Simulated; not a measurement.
# Bi2YIO4, PBE: a self-consistent calculation at fixed positions

Program: an electronic-structure code (development build), plane waves with its own PAW datasets. The cell is strained, with displaced atoms. It was generated, and needn't be a real material.

## Input

Lengths are in Å, energies in eV and positions fractional. Keys for the starting density, mixing and convergence are left out.

```yaml
crystal:
  lattice:
    - [3.926078, 0.00833, -0.040021]
    - [0.00833, 3.84181, 0.037238]
    - [-0.098078, 0.091257, 9.656241]
  atoms:
    - { symbol: Bi, position: [0.518266, 0.508859, 0.742365] }
    - { symbol: Bi, position: [0.499318, 0.493595, 0.243848] }
    - { symbol: "Y", position: [0.980741, 0.013593, 0.979861] }
    - { symbol: I, position: [0.017073, 0.993182, 0.497311] }
    - { symbol: O, position: [0.510572, 0.96676, 0.859249] }
    - { symbol: O, position: [0.969995, 0.520521, 0.858379] }
    - { symbol: O, position: [0.526018, 0.948777, 0.143445] }
    - { symbol: O, position: [0.015629, 0.499089, 0.134115] }
kpoints:
  mp_grid: { grid: [5, 5, 2], shift: [0.0, 0.5, 0.0] }
magnetization:
  spin_polarized: false
scf:
  occupations: { method: fermi_dirac }
  lower_state_search: "off"
hamiltonian:
  pseudopotentials: { kind: paw }
  xc: pbe
basis:
  ecutwfc: 420
```

## Result

- Free energy: -38428.7267 eV per cell, -4803.5908 eV per atom (its zero depends on the PAW datasets)
- Energy extrapolated to zero smearing: -38428.7267 eV per cell
- Valence electrons: 82
- k-points at the start of the run: 26
- Spin: not polarised

Electrons near each atom are the smooth valence density's integral over a sphere (radii in Å: Bi 1.40, Y 1.40, I 1.40, O 0.95). The spheres may overlap, only waves up to 11 Å⁻¹ are summed, and the values aren't ionic charges.

| Atom | Electrons |
|---|---|
| Bi 1 | 12.82 |
| Bi 2 | 12.91 |
| Y 3 | 9.02 |
| I 4 | 15.12 |
| O 5 | 5.76 |
| O 6 | 5.77 |
| O 7 | 5.75 |
| O 8 | 5.70 |

Long-wave Fourier components of the smooth valence density, as the integral over the cell of the density times exp(-iG·r), in electrons:

| h k l | d, Å | Re | Im |
|---|---|---|---|
| 0 0 1 | 9.653 | 8.69 | 1.03 |
| 0 0 2 | 4.827 | -5.11 | 0.37 |
| 1 0 0 | 3.925 | -0.62 | 2.22 |
| 0 1 0 | 3.841 | -0.88 | 3.38 |
| 1 0 -1 | 3.663 | -3.08 | 2.16 |
| 1 0 1 | 3.611 | -6.83 | 3.74 |
| 0 1 1 | 3.593 | -6.48 | 1.56 |
| 0 1 -1 | 3.546 | -4.63 | 0.44 |
| 0 0 3 | 3.218 | -21.7 | 1.29 |
| 1 0 -2 | 3.076 | 33.0 | -4.53 |
| 0 1 2 | 3.034 | 30.8 | 2.60 |
| 1 0 2 | 3.015 | 30.4 | 1.10 |
| 0 1 -2 | 2.978 | 30.2 | -3.86 |
| 1 1 0 | 2.752 | 11.2 | -2.40 |

This state isn't known to be the ground state.
